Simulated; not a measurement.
# O6V4, PBE: a self-consistent calculation at fixed positions

Program: an electronic-structure code (development build), plane waves with its own PAW datasets. The cell is strained, with displaced atoms. It was generated, and needn't be a real material.

## Input

Lengths are in Å, energies in eV and positions fractional. Keys for the starting density, mixing and convergence are left out.

```yaml
crystal:
  lattice:
    - [4.31314238, 2.69860594, -0.00939142]
    - [4.17695593, -2.46445891, 0.00251437]
    - [5.50397676, 0.1627514, -4.69748269]
  atoms:
    - { symbol: O, position: [0.19567947, 0.50492109, 0.24006511] }
    - { symbol: O, position: [0.49064974, 0.80758359, 0.25796778] }
    - { symbol: O, position: [0.8052984, 0.51095249, 0.749385] }
    - { symbol: O, position: [0.50465081, 0.19954643, 0.73810431] }
    - { symbol: O, position: [0.19440118, 0.80925379, 0.74721444] }
    - { symbol: O, position: [0.80427838, 0.18307085, 0.25231647] }
    - { symbol: V, position: [0.77124726, 0.77444559, 0.94854099] }
    - { symbol: V, position: [0.23324719, 0.22630192, 0.53994246] }
    - { symbol: V, position: [0.23072206, 0.23912124, 0.04088943] }
    - { symbol: V, position: [0.77484181, 0.76858325, 0.45193415] }
kpoints:
  mp_grid: { grid: [5, 5, 4], shift: [0.5, 0.5, 0.0] }
magnetization:
  spin_polarized: false
scf:
  occupations: { method: fermi_dirac }
  lower_state_search: "off"
hamiltonian:
  pseudopotentials: { kind: paw }
  xc: pbe
basis:
  ecutwfc: 420
```

## Result

- Free energy: -15053.2247 eV per cell, -1505.3225 eV per atom (its zero depends on the PAW datasets)
- Energy extrapolated to zero smearing: -15053.1089 eV per cell
- Valence electrons: 88
- k-points at the start of the run: 51
- Spin: not polarised

Electrons near each atom are the smooth valence density's integral over a sphere (radii in Å: O 0.95, V 1.40). The spheres may overlap, only waves up to 11 Å⁻¹ are summed, and the values aren't ionic charges.

| Atom | Electrons |
|---|---|
| O 1 | 5.71 |
| O 2 | 5.69 |
| O 3 | 5.71 |
| O 4 | 5.70 |
| O 5 | 6.17 |
| O 6 | 6.16 |
| V 7 | 13.80 |
| V 8 | 14.14 |
| V 9 | 13.76 |
| V 10 | 14.32 |

Long-wave Fourier components of the smooth valence density, as its integral over the cell times exp(-iG·r), in electrons:

| h k l | d, Å | Re | Im |
|---|---|---|---|
| 0 0 1 | 4.693 | -0.61 | 0.16 |
| 1 0 1 | 4.283 | -0.29 | -0.30 |
| 1 1 1 | 4.095 | 0.23 | 0.42 |
| 0 1 1 | 4.093 | -1.09 | -0.17 |
| 1 0 0 | 3.824 | 1.74 | -0.23 |
| 0 1 0 | 3.706 | 1.87 | 0.46 |
| 1 1 2 | 3.580 | -37.0 | -1.23 |
| 1 0 2 | 2.758 | -11.2 | -0.48 |
| 1 1 0 | 2.752 | -27.2 | 1.30 |
| 0 1 2 | 2.698 | -11.6 | -0.54 |
| 1 -1 0 | 2.579 | 18.1 | -0.17 |
| 2 1 2 | 2.536 | -5.92 | -0.18 |
| 1 2 2 | 2.423 | -6.59 | 0.03 |
| 1 0 -1 | 2.404 | 0.92 | -0.23 |

This state isn't known to be the ground state.
